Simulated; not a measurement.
# I2Cl4Cs2Mo, PBE: a self-consistent calculation at fixed positions

Program: an electronic-structure code (development build), plane waves with its own PAW datasets. The cell is a known structure type with other elements put in, then strained and with its atoms displaced. It was generated, and needn't be a real material.

## Input

Lengths are in Å, energies in eV and positions fractional. Keys for the starting density, mixing and convergence are left out.

```yaml
crystal:
  lattice:
    - [-4.199664, 4.145473, 4.607994]
    - [4.140017, -4.187166, 4.591726]
    - [4.185073, 4.172575, -4.645771]
  atoms:
    - { symbol: I, position: [0.342754, 0.32776, 0.984693] }
    - { symbol: I, position: [0.653976, 0.656089, 0.002155] }
    - { symbol: Cl, position: [0.19967, 0.190914, 0.403057] }
    - { symbol: Cl, position: [0.196223, 0.797348, 0.989644] }
    - { symbol: Cl, position: [0.807296, 0.818636, 0.615561] }
    - { symbol: Cl, position: [0.801689, 0.194088, 0.994248] }
    - { symbol: Cs, position: [0.751324, 0.244358, 0.485993] }
    - { symbol: Cs, position: [0.248834, 0.759102, 0.510192] }
    - { symbol: Mo, position: [0.002048, 0.001802, 0.004045] }
kpoints:
  mp_grid: { grid: [3, 3, 3], shift: [0.0, 0.5, 0.5] }
magnetization:
  spin_polarized: false
scf:
  occupations: { method: fermi_dirac }
  lower_state_search: "off"
hamiltonian:
  pseudopotentials: { kind: paw }
  xc: pbe
basis:
  ecutwfc: 420
```

## Result

- Free energy: -35650.8147 eV per cell, -3961.2016 eV per atom (its zero depends on the PAW datasets)
- Energy extrapolated to zero smearing: -35650.6372 eV per cell
- Valence electrons: 94
- k-points at the start of the run: 14
- Spin: not polarised

Electrons near each atom are the smooth valence density's integral over a sphere (radii in Å: I 1.40, Cl 1.28, Cs 1.40, Mo 1.40). The spheres may overlap, only waves up to 11 Å⁻¹ are summed, and the values aren't ionic charges.

| Atom | Electrons |
|---|---|
| I 1 | 15.09 |
| I 2 | 15.08 |
| Cl 3 | 6.25 |
| Cl 4 | 6.25 |
| Cl 5 | 6.28 |
| Cl 6 | 6.26 |
| Cs 7 | 6.67 |
| Cs 8 | 6.68 |
| Mo 9 | 12.58 |

Long-wave Fourier components of the smooth valence density, as its integral over the cell times exp(-iG·r), in electrons:

| h k l | d, Å | Re | Im |
|---|---|---|---|
| 1 0 -1 | 6.213 | 0.43 | 0.69 |
| 0 1 -1 | 6.198 | 2.76 | 0.01 |
| 1 0 0 | 6.142 | 3.22 | -0.39 |
| 0 1 0 | 6.133 | 5.71 | -0.94 |
| 1 -1 0 | 5.894 | 30.5 | -1.05 |
| 0 0 1 | 5.873 | 30.6 | 1.89 |
| 1 1 -1 | 4.599 | 10.5 | -0.04 |
| 1 -1 -1 | 4.162 | 29.4 | -1.76 |
| 1 -1 1 | 4.159 | 29.0 | 0.14 |
| 1 1 -2 | 3.649 | 11.1 | -0.96 |
| 2 0 -1 | 3.631 | 11.3 | 0.44 |
| 0 2 -1 | 3.621 | 8.98 | -0.89 |
| 1 1 0 | 3.594 | 9.37 | -0.29 |
| 1 0 -2 | 3.465 | -9.21 | 0.42 |

This state isn't known to be the ground state.
